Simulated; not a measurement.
# Mo3S8Ga, r2SCAN: a self-consistent calculation at fixed positions

Program: an electronic-structure code (development build), plane waves with its own PAW datasets. The cell is a crystal's, with a point defect. It was generated, and needn't be a real material.

## Input

Lengths are in Å, energies in eV and positions fractional. Keys for the starting density, mixing and convergence are left out.

```yaml
crystal:
  lattice:
    - [-0.029235, 5.063838, 4.871044]
    - [4.927019, -0.02675, 4.868559]
    - [5.035819, 5.170153, -0.135551]
  atoms:
    - { symbol: Mo, position: [0.393181, 0.403052, 0.411895] }
    - { symbol: Mo, position: [0.398557, 0.390129, 0.813599] }
    - { symbol: Mo, position: [0.402767, 0.832226, 0.380677] }
    - { symbol: S, position: [0.637348, 0.652929, 0.639912] }
    - { symbol: S, position: [0.097749, 0.633834, 0.637476] }
    - { symbol: S, position: [0.645789, 0.63388, 0.091891] }
    - { symbol: S, position: [0.630602, 0.086375, 0.635062] }
    - { symbol: S, position: [0.136875, 0.12199, 0.133081] }
    - { symbol: S, position: [0.600085, 0.142262, 0.131057] }
    - { symbol: S, position: [0.12946, 0.12279, 0.600794] }
    - { symbol: S, position: [0.138598, 0.586257, 0.133173] }
    - { symbol: Ga, position: [0.008211, 0.01267, 0.981934] }
kpoints:
  mp_grid: { grid: [3, 3, 3], shift: [0.0, 0.5, 0.0] }
magnetization:
  spin_polarized: false
scf:
  occupations: { method: fermi_dirac }
  lower_state_search: "off"
hamiltonian:
  pseudopotentials: { kind: paw }
  xc: r2scan
basis:
  ecutwfc: 500
```

## Result

- Free energy: -25945.5648 eV per cell, -2162.1304 eV per atom (its zero depends on the PAW datasets)
- Energy extrapolated to zero smearing: -25945.4653 eV per cell
- Valence electrons: 103
- k-points at the start of the run: 14
- Spin: not polarised

Electrons near each atom are the smooth valence density's integral over a sphere (radii in Å: Mo 1.40, S 1.32, Ga 1.40). The spheres may overlap, only waves up to 11 Å⁻¹ are summed, and the values aren't ionic charges.

| Atom | Electrons |
|---|---|
| Mo 1 | 12.48 |
| Mo 2 | 12.39 |
| Mo 3 | 12.40 |
| S 4 | 5.14 |
| S 5 | 5.40 |
| S 6 | 5.19 |
| S 7 | 5.23 |
| S 8 | 5.33 |
| S 9 | 5.36 |
| S 10 | 5.33 |
| S 11 | 5.21 |
| Ga 12 | 12.19 |

Long-wave Fourier components of the smooth valence density, as its integral over the cell times exp(-iG·r), in electrons:

| h k l | d, Å | Re | Im |
|---|---|---|---|
| 0 0 1 | 5.931 | -2.06 | -1.56 |
| 1 0 0 | 5.769 | -16.1 | -21.1 |
| 0 1 0 | 5.761 | -0.62 | -4.17 |
| 1 1 1 | 5.719 | -3.08 | 2.47 |
| 1 0 1 | 5.129 | 15.6 | 11.0 |
| 0 1 1 | 4.994 | 15.5 | -10.5 |
| 1 1 0 | 4.935 | 13.2 | 8.58 |
| 1 1 2 | 3.605 | 5.09 | 3.23 |
| 0 1 -1 | 3.603 | 2.57 | -0.74 |
| 1 0 -1 | 3.559 | 19.8 | 2.97 |
| 1 -1 0 | 3.551 | 19.7 | 4.23 |
| 2 1 1 | 3.510 | 20.3 | 4.74 |
| 1 2 1 | 3.463 | 4.31 | 1.87 |
| 1 0 2 | 3.118 | 22.2 | -14.3 |

This state isn't known to be the ground state.
